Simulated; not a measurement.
# CsB4As3, HSE06: a self-consistent calculation at fixed positions

Program: an electronic-structure code (development build), plane waves with its own PAW datasets. The cell is a known structure type with other elements put in, at an estimated volume. It was generated, and needn't be a real material.

## Input

Lengths are in Å, energies in eV and positions fractional. Keys for the starting density, mixing and convergence are left out.

```yaml
crystal:
  lattice:
    - [3.878648, 0.0, 0.0]
    - [0.0, 3.878648, 0.0]
    - [0.0, 0.0, 9.811479]
  atoms:
    - { symbol: Cs, position: [0.0, 0.0, 0.5] }
    - { symbol: B, position: [0.0, 0.5, 0.15487] }
    - { symbol: B, position: [0.5, 0.0, 0.15487] }
    - { symbol: B, position: [0.0, 0.5, 0.84513] }
    - { symbol: B, position: [0.5, 0.0, 0.84513] }
    - { symbol: As, position: [0.5, 0.5, 0.28373] }
    - { symbol: As, position: [0.5, 0.5, 0.71627] }
    - { symbol: As, position: [0.0, 0.0, 0.0] }
kpoints:
  mp_grid: { grid: [4, 4, 1], shift: [0, 0, 0] }
magnetization:
  spin_polarized: false
scf:
  occupations: { method: fermi_dirac }
hamiltonian:
  pseudopotentials: { kind: paw }
  xc: hse06
basis:
  ecutwfc: 420
```

## Result

The hybrid ran on the mesh above. Its free energy and density were then corrected to a 5×5×2 mesh, by adding the change that a PBE run showed between the two meshes.

- Free energy: -20862.5436 eV per cell, -2607.8179 eV per atom (its zero depends on the PAW datasets)
- Valence electrons: 66
- k-points at the start of the run: 6
- Spin: not polarised

Electrons near each atom are the smooth valence density's integral over a sphere (radii in Å: Cs 1.40, B 1.15, As 1.40). The spheres may overlap, only waves up to 11 Å⁻¹ are summed, and the values aren't ionic charges.

| Atom | Electrons |
|---|---|
| Cs 1 | 6.73 |
| B 2 | 2.34 |
| B 3 | 2.34 |
| B 4 | 2.34 |
| B 5 | 2.34 |
| As 6 | 14.14 |
| As 7 | 14.14 |
| As 8 | 14.01 |

Long-wave Fourier components of the smooth valence density, as its integral over the cell times exp(-iG·r), in electrons:

| h k l | d, Å | Re | Im |
|---|---|---|---|
| 0 0 1 | 9.812 | 6.59 | 0.00 |
| 0 0 2 | 4.906 | -7.91 | 0.00 |
| 0 1 0 | 3.879 | -7.24 | 0.00 |
| 1 0 0 | 3.879 | -7.24 | 0.00 |
| 0 1 1 | 3.607 | 11.8 | 0.00 |
| 0 1 -1 | 3.607 | 11.8 | 0.00 |
| 1 0 1 | 3.607 | 11.8 | 0.00 |
| 1 0 -1 | 3.607 | 11.8 | 0.00 |
| 0 0 3 | 3.271 | 14.2 | 0.00 |
| 0 1 2 | 3.043 | 31.6 | 0.00 |
| 0 1 -2 | 3.043 | 31.6 | 0.00 |
| 1 0 2 | 3.043 | 31.6 | 0.00 |
| 1 0 -2 | 3.043 | 31.6 | 0.00 |
| 1 1 0 | 2.743 | 26.4 | 0.00 |

This state isn't known to be the ground state.
